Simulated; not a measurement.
# Se2Zr2, B3LYP5: a self-consistent calculation at fixed positions

Program: an electronic-structure code (development build), plane waves with its own PAW datasets. The cell is a known structure type with other elements put in, at an estimated volume. It was generated, and needn't be a real material.

## Input

Lengths are in Å, energies in eV and positions fractional. Keys for the starting density, mixing and convergence are left out.

```yaml
crystal:
  lattice:
    - [3.417438, 0.0, 0.0]
    - [-1.708719, 2.959591, 0.0]
    - [-1.708719, 0.98653, 8.760891]
  atoms:
    - { symbol: Se, position: [0.3914, 0.6086, 0.1742] }
    - { symbol: Se, position: [0.6086, 0.3914, 0.8258] }
    - { symbol: Zr, position: [0.2137, 0.7863, 0.6411] }
    - { symbol: Zr, position: [0.7863, 0.2137, 0.3589] }
kpoints:
  mp_grid: { grid: [4, 4, 1], shift: [0, 0, 0] }
magnetization:
  spin_polarized: false
scf:
  occupations: { method: fermi_dirac }
hamiltonian:
  pseudopotentials: { kind: paw }
  xc: b3lyp5
basis:
  ecutwfc: 420
```

## Result

The hybrid ran on the mesh above. Its free energy and density were then corrected to a 6×6×2 mesh, by adding the change that a BLYP run showed between the two meshes.

- Free energy: -19335.5988 eV per cell, -4833.8997 eV per atom (its zero depends on the PAW datasets)
- Valence electrons: 56
- k-points at the start of the run: 7
- Spin: not polarised

Electrons near each atom are the smooth valence density's integral over a sphere (radii in Å: Se 1.40, Zr 1.40). The spheres may overlap, only waves up to 11 Å⁻¹ are summed, and the values aren't ionic charges.

| Atom | Electrons |
|---|---|
| Se 1 | 15.27 |
| Se 2 | 15.27 |
| Zr 3 | 10.22 |
| Zr 4 | 10.22 |

Long-wave Fourier components of the smooth valence density, as its integral over the cell times exp(-iG·r), in electrons:

| h k l | d, Å | Re | Im |
|---|---|---|---|
| 0 0 1 | 8.761 | 0.22 | 0.00 |
| 0 0 2 | 4.380 | -18.6 | 0.00 |
| 1 0 0 | 2.941 | -14.2 | 0.00 |
| 0 1 0 | 2.941 | -14.2 | 0.00 |
| 1 -1 -1 | 2.941 | -14.2 | 0.00 |
| 0 0 3 | 2.920 | -11.1 | 0.00 |
| 0 1 1 | 2.887 | -5.72 | 0.00 |
| 1 0 -1 | 2.887 | -5.72 | 0.00 |
| 1 -1 0 | 2.887 | -5.71 | 0.00 |
| 1 0 1 | 2.699 | -12.2 | 0.00 |
| 1 -1 -2 | 2.699 | -12.2 | 0.00 |
| 0 1 -1 | 2.699 | -12.2 | 0.00 |
| 0 1 2 | 2.579 | 27.7 | 0.00 |
| 1 0 -2 | 2.579 | 27.7 | 0.00 |

This state isn't known to be the ground state.
